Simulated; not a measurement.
# Tb4Pt4, r2SCAN +U: a self-consistent calculation at fixed positions

Program: an electronic-structure code (development build), plane waves with its own PAW datasets. The cell matches entry 1523377 of the Crystallography Open Database, at 1.027 times its volume per atom.

## Input

Lengths are in Å, energies in eV and positions fractional. Keys for the starting density, mixing and convergence are left out.

```yaml
crystal:
  lattice:
    - [7.07480703, 0.0, 0.0]
    - [0.0, 4.52957131, 0.0]
    - [0.0, 0.0, 5.61303669]
  atoms:
    - { symbol: Tb, position: [0.0334, 0.25, 0.662] }
    - { symbol: Tb, position: [0.4666, 0.75, 0.162] }
    - { symbol: Tb, position: [0.5334, 0.25, 0.838] }
    - { symbol: Tb, position: [0.9666, 0.75, 0.338] }
    - { symbol: Pt, position: [0.177, 0.25, 0.148] }
    - { symbol: Pt, position: [0.323, 0.75, 0.648] }
    - { symbol: Pt, position: [0.677, 0.25, 0.352] }
    - { symbol: Pt, position: [0.823, 0.75, 0.852] }
kpoints:
  mp_grid: { grid: [3, 4, 3], shift: [0.5, 0.0, 0.0] }
magnetization:
  spin_polarized: true
scf:
  occupations: { method: cold, width: 0.2105 }
hamiltonian:
  pseudopotentials: { kind: paw }
  xc: r2scan
  hubbard:
    projectors: all-electron-ortho-atomic
    sites: [{ species: Tb, l: f, u_eff: 2.04 }]
basis:
  ecutwfc: 500
```

## Result

- Free energy: -89980.7024 eV per cell, -11247.5878 eV per atom (its zero depends on the PAW datasets)
- Energy extrapolated to zero smearing: -89980.7010 eV per cell
- Valence electrons: 148
- k-points at the start of the run: 12
- Spin: collinear
- Total spin moment of the cell: about 24.9 μB

Electrons near each atom are the smooth valence density's integral over a sphere (radii in Å: Tb 1.40, Pt 1.40). The spheres may overlap, only waves up to 11 Å⁻¹ are summed, and the values aren't ionic charges. The spin moments are the program's own, from other spheres that don't overlap.

| Atom | Electrons | Spin moment, μB |
|---|---|---|
| Tb 1 | 16.82 | 6.08 |
| Tb 2 | 16.82 | 6.08 |
| Tb 3 | 16.82 | 6.08 |
| Tb 4 | 16.82 | 6.08 |
| Pt 5 | 17.03 | -0.02 |
| Pt 6 | 17.03 | -0.02 |
| Pt 7 | 17.03 | -0.02 |
| Pt 8 | 17.03 | -0.02 |

Long-wave Fourier components of the smooth valence density, as its integral over the cell times exp(-iG·r), in electrons:

| h k l | d, Å | Re | Im |
|---|---|---|---|
| 1 0 1 | 4.397 | -14.7 | 0.00 |
| 1 0 -1 | 4.397 | -14.7 | 0.00 |
| 2 0 0 | 3.537 | 16.7 | 0.00 |
| 0 1 1 | 3.525 | 3.58 | 0.00 |
| 0 1 -1 | 3.525 | -3.58 | 0.00 |
| 1 1 1 | 3.155 | -19.3 | 0.00 |
| 1 1 -1 | 3.155 | -19.3 | 0.00 |
| 1 -1 1 | 3.155 | 19.3 | 0.00 |
| 1 -1 -1 | 3.155 | 19.3 | 0.00 |
| 2 0 1 | 2.993 | -11.7 | 0.00 |
| 2 0 -1 | 2.993 | 11.7 | 0.00 |
| 0 0 2 | 2.807 | -31.1 | 0.00 |
| 2 1 0 | 2.788 | -49.7 | 0.00 |
| 2 -1 0 | 2.788 | 49.7 | 0.00 |

This state isn't known to be the ground state. An open f shell has many self-consistent states, and a run often ends in a higher one.
